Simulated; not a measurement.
# Pt2TmTi, PBE: a self-consistent calculation at fixed positions

Program: an electronic-structure code (development build), plane waves with its own PAW datasets. The cell is a known structure type with other elements put in, then strained and with its atoms displaced. It was generated, and needn't be a real material.

## Input

Lengths are in Å, energies in eV and positions fractional. Keys for the starting density, mixing and convergence are left out.

```yaml
crystal:
  lattice:
    - [0.005882, 3.234353, 3.244645]
    - [3.210702, 0.014184, 3.236344]
    - [3.237212, 3.252561, -0.012326]
  atoms:
    - { symbol: Pt, position: [0.332136, 0.231749, 0.215809] }
    - { symbol: Pt, position: [0.720982, 0.749263, 0.822203] }
    - { symbol: Tm, position: [0.457523, 0.510341, 0.547625] }
    - { symbol: Ti, position: [0.011993, 0.913256, 0.039567] }
kpoints:
  mp_grid: { grid: [5, 5, 5], shift: [0.0, 0.0, 0.0] }
magnetization:
  spin_polarized: false
scf:
  occupations: { method: fermi_dirac }
  lower_state_search: "off"
hamiltonian:
  pseudopotentials: { kind: paw }
  xc: pbe
basis:
  ecutwfc: 420
```

## Result

- Free energy: -40459.2551 eV per cell, -10114.8138 eV per atom (its zero depends on the PAW datasets)
- Energy extrapolated to zero smearing: -40459.0510 eV per cell
- Valence electrons: 71
- k-points at the start of the run: 63
- Spin: not polarised

Electrons near each atom are the smooth valence density's integral over a sphere (radii in Å: Pt 1.40, Tm 1.40, Ti 1.40). The spheres may overlap, only waves up to 11 Å⁻¹ are summed, and the values aren't ionic charges.

| Atom | Electrons |
|---|---|
| Pt 1 | 17.24 |
| Pt 2 | 17.20 |
| Tm 3 | 21.29 |
| Ti 4 | 11.08 |

Long-wave Fourier components of the smooth valence density, as its integral over the cell times exp(-iG·r), in electrons:

| h k l | d, Å | Re | Im |
|---|---|---|---|
| 0 0 1 | 3.757 | -0.24 | 2.12 |
| 1 1 1 | 3.738 | -10.3 | 3.82 |
| 1 0 0 | 3.729 | -17.3 | -3.83 |
| 0 1 0 | 3.716 | -8.97 | 5.62 |
| 1 1 0 | 3.247 | 0.87 | 9.28 |
| 1 0 1 | 3.236 | 1.46 | 3.60 |
| 0 1 1 | 3.221 | 1.29 | -2.31 |
| 1 1 2 | 2.294 | 31.5 | -10.2 |
| 1 0 -1 | 2.294 | 28.8 | 7.40 |
| 0 1 -1 | 2.293 | 31.6 | 9.76 |
| 2 1 1 | 2.291 | 32.3 | -2.74 |
| 1 2 1 | 2.279 | 32.3 | -0.84 |
| 1 -1 0 | 2.272 | 30.8 | -2.22 |
| 1 1 -1 | 1.962 | -13.6 | -2.37 |

This state isn't known to be the ground state.
